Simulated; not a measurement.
# BiEr, a composed functional: a self-consistent calculation at fixed positions

Program: an electronic-structure code (development build), plane waves with its own PAW datasets. The cell is a known structure type with other elements put in, at an estimated volume. It was generated, and needn't be a real material.

## Input

Lengths are in Å, energies in eV and positions fractional. Keys for the starting density, mixing and convergence are left out.

```yaml
crystal:
  lattice:
    - [0.0, 3.14070237, 3.14070237]
    - [3.14070237, 0.0, 3.14070237]
    - [3.14070237, 3.14070237, 0.0]
  atoms:
    - { symbol: Bi, position: [0.0, 0.0, 0.0] }
    - { symbol: Er, position: [0.5, 0.5, 0.5], spin: 3.0 }
kpoints:
  mp_grid: { grid: [3, 3, 3], shift: [0, 0, 0] }
magnetization:
  spin_polarized: true
scf:
  occupations: { method: cold, width: 0.2165 }
hamiltonian:
  pseudopotentials: { kind: paw }
  xc:
    exchange: pbe
    correlation: pbe
    exx: [{ coeff: 0.323, omega: 0.54 }, { coeff: 0.128 }]
basis:
  ecutwfc: 420
```

## Result

The hybrid ran on the mesh above. Its free energy and density were then corrected to a 5×5×5 mesh, by adding the change that a PBE run showed between the two meshes.

- Free energy: -24488.1865 eV per cell, -12244.0933 eV per atom (its zero depends on the PAW datasets)
- Valence electrons: 37
- Spin: collinear
- Total spin moment of the cell: about 3.1 μB

Electrons near each atom are the smooth valence density's integral over a sphere (radii in Å: Bi 1.40, Er 1.40). The spheres may overlap, only waves up to 11 Å⁻¹ are summed, and the values aren't ionic charges. The spin moments are the program's own, from other spheres that don't overlap.

| Atom | Electrons | Spin moment, μB |
|---|---|---|
| Bi 1 | 13.10 | -0.03 |
| Er 2 | 19.69 | 3.10 |

Long-wave Fourier components of the smooth valence density, as its integral over the cell times exp(-iG·r), in electrons:

| h k l | d, Å | Re | Im |
|---|---|---|---|
| 0 0 1 | 3.627 | -6.39 | 0.00 |
| 0 1 0 | 3.627 | -6.39 | 0.00 |
| 1 0 0 | 3.627 | -6.39 | 0.00 |
| 1 1 1 | 3.627 | -6.39 | 0.00 |
| 0 1 1 | 3.141 | 23.0 | 0.00 |
| 1 0 1 | 3.141 | 23.0 | 0.00 |
| 1 1 0 | 3.141 | 23.0 | 0.00 |
| 0 1 -1 | 2.221 | 16.5 | 0.00 |
| 1 0 -1 | 2.221 | 16.5 | 0.00 |
| 1 1 2 | 2.221 | 16.5 | 0.00 |
| 1 2 1 | 2.221 | 16.5 | 0.00 |
| 1 -1 0 | 2.221 | 16.5 | 0.00 |
| 2 1 1 | 2.221 | 16.5 | 0.00 |
| 0 1 2 | 1.894 | -5.66 | 0.00 |

This state isn't known to be the ground state. An open f shell has many self-consistent states, and a run often ends in a higher one.
